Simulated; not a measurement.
# Pb2Sb2O4Cl2, r2SCAN: a self-consistent calculation at fixed positions

Program: an electronic-structure code (development build), plane waves with its own PAW datasets. The cell is strained, with displaced atoms. It was generated, and needn't be a real material.

## Input

Lengths are in Å, energies in eV and positions fractional. Keys for the starting density, mixing and convergence are left out.

```yaml
crystal:
  lattice:
    - [5.696451, 0.014623, -0.029878]
    - [2.832247, -6.203857, 0.013774]
    - [0.029052, 0.02555, -5.49777]
  atoms:
    - { symbol: Pb, position: [0.431459, 0.216527, 0.776048] }
    - { symbol: Pb, position: [0.598975, 0.733353, 0.24584] }
    - { symbol: Sb, position: [0.075191, 0.843774, 0.730786] }
    - { symbol: Sb, position: [0.872159, 0.213368, 0.248905] }
    - { symbol: O, position: [0.219177, 0.000283, 0.970946] }
    - { symbol: O, position: [0.749369, 0.989803, 0.5033] }
    - { symbol: O, position: [0.73519, 0.982727, 0.01888] }
    - { symbol: O, position: [0.217998, 0.990115, 0.490541] }
    - { symbol: Cl, position: [0.745845, 0.498237, 0.777474] }
    - { symbol: Cl, position: [0.289934, 0.518746, 0.249718] }
kpoints:
  mp_grid: { grid: [4, 3, 4], shift: [0.5, 0.0, 0.0] }
magnetization:
  spin_polarized: false
scf:
  occupations: { method: fermi_dirac }
  lower_state_search: "off"
hamiltonian:
  pseudopotentials: { kind: paw }
  xc: r2scan
basis:
  ecutwfc: 500
```

## Result

- Free energy: -41282.9965 eV per cell, -4128.2997 eV per atom (its zero depends on the PAW datasets)
- Energy extrapolated to zero smearing: -41282.9965 eV per cell
- Valence electrons: 96
- k-points at the start of the run: 24
- Spin: not polarised

Electrons near each atom are the smooth valence density's integral over a sphere (radii in Å: Pb 1.40, Sb 1.40, O 0.95, Cl 1.28). The spheres may overlap, only waves up to 11 Å⁻¹ are summed, and the values aren't ionic charges.

| Atom | Electrons |
|---|---|
| Pb 1 | 11.89 |
| Pb 2 | 11.80 |
| Sb 3 | 13.16 |
| Sb 4 | 12.66 |
| O 5 | 5.63 |
| O 6 | 5.64 |
| O 7 | 5.61 |
| O 8 | 5.66 |
| Cl 9 | 6.21 |
| Cl 10 | 6.23 |

Long-wave Fourier components of the smooth valence density, as its integral over the cell times exp(-iG·r), in electrons:

| h k l | d, Å | Re | Im |
|---|---|---|---|
| 0 1 0 | 6.211 | 21.8 | 0.43 |
| 0 0 1 | 5.497 | 1.59 | -0.05 |
| 1 0 0 | 5.188 | 0.37 | 5.16 |
| 1 1 0 | 5.168 | 12.0 | -1.11 |
| 0 1 -1 | 4.136 | -1.59 | -9.09 |
| 0 1 1 | 4.098 | -1.21 | 4.00 |
| 1 0 1 | 3.799 | 10.3 | 3.38 |
| 1 1 1 | 3.776 | -18.5 | -2.65 |
| 1 1 -1 | 3.755 | 12.5 | 1.49 |
| 1 0 -1 | 3.748 | -16.4 | -1.50 |
| 1 -1 0 | 3.357 | 5.83 | -3.42 |
| 1 2 0 | 3.341 | 8.92 | 3.94 |
| 0 2 0 | 3.106 | -0.54 | 0.96 |
| 1 -1 1 | 2.883 | 35.4 | 1.62 |

This state isn't known to be the ground state.
